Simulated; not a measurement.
# TeIn2Ag2, a composed functional: a self-consistent calculation at fixed positions

Program: an electronic-structure code (development build), plane waves with its own PAW datasets. The system is an isolated atom, molecule or cluster in a periodic box.

## Input

Lengths are in Å, energies in eV and positions fractional. Keys for the starting density, mixing and convergence are left out.

```yaml
crystal:
  lattice:
    - [11.306971, 0.0, 0.0]
    - [0.0, 10.895754, 0.0]
    - [0.0, 0.0, 11.064286]
  atoms:
    - { symbol: Te, position: [0.46413245, 0.432854172, 0.540397799] }
    - { symbol: In, position: [0.467428543, 0.329673841, 0.323823169] }
    - { symbol: In, position: [0.316872838, 0.328831942, 0.676176831] }
    - { symbol: Ag, position: [0.420359826, 0.671168058, 0.500515905] }
    - { symbol: Ag, position: [0.683127162, 0.424413152, 0.630130564] }
kpoints:
  mp_grid: { grid: [1, 1, 1], shift: [0, 0, 0] }
magnetization:
  spin_polarized: false
scf:
  occupations: { method: fermi_dirac, width: 0.0137 }
hamiltonian:
  pseudopotentials: { kind: paw }
  xc:
    exchange: pbe
    correlation: pbe
    exx: { coeff: 0.234, omega: 0.286 }
basis:
  ecutwfc: 420
```

## Result

- Free energy: -33368.0057 eV per cell, -6673.6011 eV per atom (its zero depends on the PAW datasets)
- Valence electrons: 80
- k-points at the start of the run: 1
- Spin: not polarised

Electrons near each atom are the smooth valence density's integral over a sphere (radii in Å: Te 1.40, In 1.40, Ag 1.40). The spheres may overlap, only waves up to 11 Å⁻¹ are summed, and the values aren't ionic charges.

| Atom | Electrons |
|---|---|
| Te 1 | 14.35 |
| In 2 | 11.35 |
| In 3 | 11.43 |
| Ag 4 | 17.92 |
| Ag 5 | 17.92 |

Long-wave Fourier components of the smooth valence density, as its integral over the cell times exp(-iG·r), in electrons:

| h k l | d, Å | Re | Im |
|---|---|---|---|
| 1 0 0 | 11.307 | -55.6 | -9.22 |
| 0 0 1 | 11.064 | -56.8 | 17.4 |
| 0 1 0 | 10.896 | -50.6 | -20.0 |
| 1 0 1 | 7.908 | 38.1 | 3.51 |
| 1 0 -1 | 7.908 | 45.2 | 9.36 |
| 1 1 0 | 7.846 | 36.6 | 8.44 |
| 1 -1 0 | 7.846 | 32.6 | -10.9 |
| 0 1 1 | 7.763 | 44.5 | -10.0 |
| 0 1 -1 | 7.763 | 29.7 | 19.7 |
| 1 1 1 | 6.400 | -25.4 | 3.46 |
| 1 1 -1 | 6.400 | -40.3 | -3.78 |
| 1 -1 1 | 6.400 | -16.1 | 6.94 |
| 1 -1 -1 | 6.400 | -25.5 | -5.70 |
| 2 0 0 | 5.654 | 12.7 | 19.8 |

This state isn't known to be the ground state.
